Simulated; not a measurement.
# Th2Au4In2, a composed functional: a self-consistent calculation at fixed positions

Program: an electronic-structure code (development build), plane waves with its own PAW datasets. The cell is strained, with displaced atoms. It was generated, and needn't be a real material.

## Input

Lengths are in Å, energies in eV and positions fractional. Keys for the starting density, mixing and convergence are left out.

```yaml
crystal:
  lattice:
    - [-3.586584, -0.057503, 3.660964]
    - [3.67705, 0.1146, 3.751429]
    - [0.172102, 6.889867, 0.057097]
  atoms:
    - { symbol: Th, position: [0.066335, 0.976499, 0.49753] }
    - { symbol: Th, position: [0.479186, 0.483252, 0.00065] }
    - { symbol: Au, position: [0.972263, 0.551442, 0.173381] }
    - { symbol: Au, position: [0.547734, 0.004185, 0.765698] }
    - { symbol: Au, position: [0.036662, 0.501793, 0.782859] }
    - { symbol: Au, position: [0.533363, 0.046886, 0.264717] }
    - { symbol: In, position: [0.986159, 0.995539, 0.952367] }
    - { symbol: In, position: [0.492055, 0.414333, 0.550772] }
kpoints:
  mp_grid: { grid: [4, 4, 3], shift: [0.0, 0.0, 0.0] }
magnetization:
  spin_polarized: false
scf:
  occupations: { method: fermi_dirac }
  lower_state_search: "off"
hamiltonian:
  pseudopotentials: { kind: paw }
  xc: { exchange: r2scan, correlation: pbe }
basis:
  ecutwfc: 500
```

## Result

- Free energy: -90357.2799 eV per cell, -11294.6600 eV per atom (its zero depends on the PAW datasets)
- Energy extrapolated to zero smearing: -90357.2101 eV per cell
- Valence electrons: 126
- k-points at the start of the run: 26
- Spin: not polarised

Electrons near each atom are the smooth valence density's integral over a sphere (radii in Å: Th 1.40, Au 1.40, In 1.40). The spheres may overlap, only waves up to 11 Å⁻¹ are summed, and the values aren't ionic charges.

| Atom | Electrons |
|---|---|
| Th 1 | 8.47 |
| Th 2 | 8.66 |
| Au 3 | 18.02 |
| Au 4 | 18.10 |
| Au 5 | 18.09 |
| Au 6 | 17.96 |
| In 7 | 11.60 |
| In 8 | 11.57 |

Long-wave Fourier components of the smooth valence density, as its integral over the cell times exp(-iG·r), in electrons:

| h k l | d, Å | Re | Im |
|---|---|---|---|
| 0 0 1 | 6.883 | 11.7 | 8.38 |
| 0 1 0 | 5.248 | 1.57 | -4.60 |
| 1 0 0 | 5.123 | -0.31 | 3.33 |
| 0 1 1 | 4.268 | -3.58 | 4.61 |
| 1 0 -1 | 4.157 | 11.5 | 2.34 |
| 0 1 -1 | 4.084 | -6.23 | 6.99 |
| 1 0 1 | 4.064 | 19.7 | 4.76 |
| 1 1 0 | 3.705 | -25.3 | 22.2 |
| 1 -1 0 | 3.628 | -25.5 | -7.32 |
| 0 0 2 | 3.442 | -21.9 | -0.67 |
| 1 1 1 | 3.283 | -8.02 | 2.85 |
| 1 -1 -1 | 3.275 | 5.50 | 1.95 |
| 1 1 -1 | 3.242 | -6.00 | -2.49 |
| 1 -1 1 | 3.147 | -17.0 | 7.25 |

This state isn't known to be the ground state.
